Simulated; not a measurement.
# Os6Ge6Mg, r2SCAN: a self-consistent calculation at fixed positions

Program: an electronic-structure code (development build), plane waves with its own PAW datasets. The cell is a known structure type with other elements put in, at an estimated volume. It was generated, and needn't be a real material.

## Input

Lengths are in Å, energies in eV and positions fractional. Keys for the starting density, mixing and convergence are left out.

```yaml
crystal:
  lattice:
    - [2.590996, 4.487735, 0.0]
    - [-2.590996, 4.487735, 0.0]
    - [0.0, 0.0, 8.227575]
  atoms:
    - { symbol: Os, position: [0.5, 0.5, 0.2496] }
    - { symbol: Os, position: [0.5, 0.0, 0.2496] }
    - { symbol: Os, position: [0.0, 0.5, 0.2496] }
    - { symbol: Os, position: [0.0, 0.5, 0.7504] }
    - { symbol: Os, position: [0.5, 0.0, 0.7504] }
    - { symbol: Os, position: [0.5, 0.5, 0.7504] }
    - { symbol: Ge, position: [0.3333, 0.3334, 0.0] }
    - { symbol: Ge, position: [0.6666, 0.6667, 0.0] }
    - { symbol: Mg, position: [0.0, 0.0, 0.0] }
    - { symbol: Ge, position: [0.0, 0.0, 0.3408] }
    - { symbol: Ge, position: [0.0, 0.0, 0.6592] }
    - { symbol: Ge, position: [0.3333, 0.3334, 0.5] }
    - { symbol: Ge, position: [0.6666, 0.6667, 0.5] }
kpoints:
  mp_grid: { grid: [4, 4, 3], shift: [0.0, 0.0, 0.0] }
magnetization:
  spin_polarized: false
scf:
  occupations: { method: fermi_dirac }
  lower_state_search: "off"
hamiltonian:
  pseudopotentials: { kind: paw }
  xc: r2scan
basis:
  ecutwfc: 500
```

## Result

- Free energy: -96124.5902 eV per cell, -7394.1992 eV per atom (its zero depends on the PAW datasets)
- Energy extrapolated to zero smearing: -96124.3779 eV per cell
- Valence electrons: 190
- k-points at the start of the run: 14
- Spin: not polarised

Electrons near each atom are the smooth valence density's integral over a sphere (radii in Å: Os 1.40, Ge 1.40, Mg 1.40). The spheres may overlap, only waves up to 11 Å⁻¹ are summed, and the values aren't ionic charges.

| Atom | Electrons |
|---|---|
| Os 1 | 15.39 |
| Os 2 | 15.40 |
| Os 3 | 15.40 |
| Os 4 | 15.40 |
| Os 5 | 15.40 |
| Os 6 | 15.39 |
| Ge 7 | 13.51 |
| Ge 8 | 13.51 |
| Mg 9 | 8.80 |
| Ge 10 | 13.17 |
| Ge 11 | 13.17 |
| Ge 12 | 13.42 |
| Ge 13 | 13.42 |

Long-wave Fourier components of the smooth valence density, as its integral over the cell times exp(-iG·r), in electrons:

| h k l | d, Å | Re | Im |
|---|---|---|---|
| 0 0 1 | 8.228 | -4.66 | 0.00 |
| 0 1 0 | 4.488 | -16.4 | 0.01 |
| 1 0 0 | 4.488 | -16.4 | -0.01 |
| 1 1 0 | 4.488 | -16.4 | 0.00 |
| 0 0 2 | 4.114 | -26.9 | 0.00 |
| 0 1 1 | 3.940 | -4.18 | 0.00 |
| 0 1 -1 | 3.940 | -4.18 | 0.00 |
| 1 0 1 | 3.940 | -4.18 | 0.00 |
| 1 0 -1 | 3.940 | -4.18 | 0.00 |
| 1 1 1 | 3.940 | -4.18 | 0.00 |
| 1 1 -1 | 3.940 | -4.18 | 0.00 |
| 0 1 2 | 3.033 | -2.04 | 0.01 |
| 0 1 -2 | 3.033 | -2.04 | 0.01 |
| 1 0 2 | 3.033 | -2.04 | -0.01 |

This state isn't known to be the ground state.
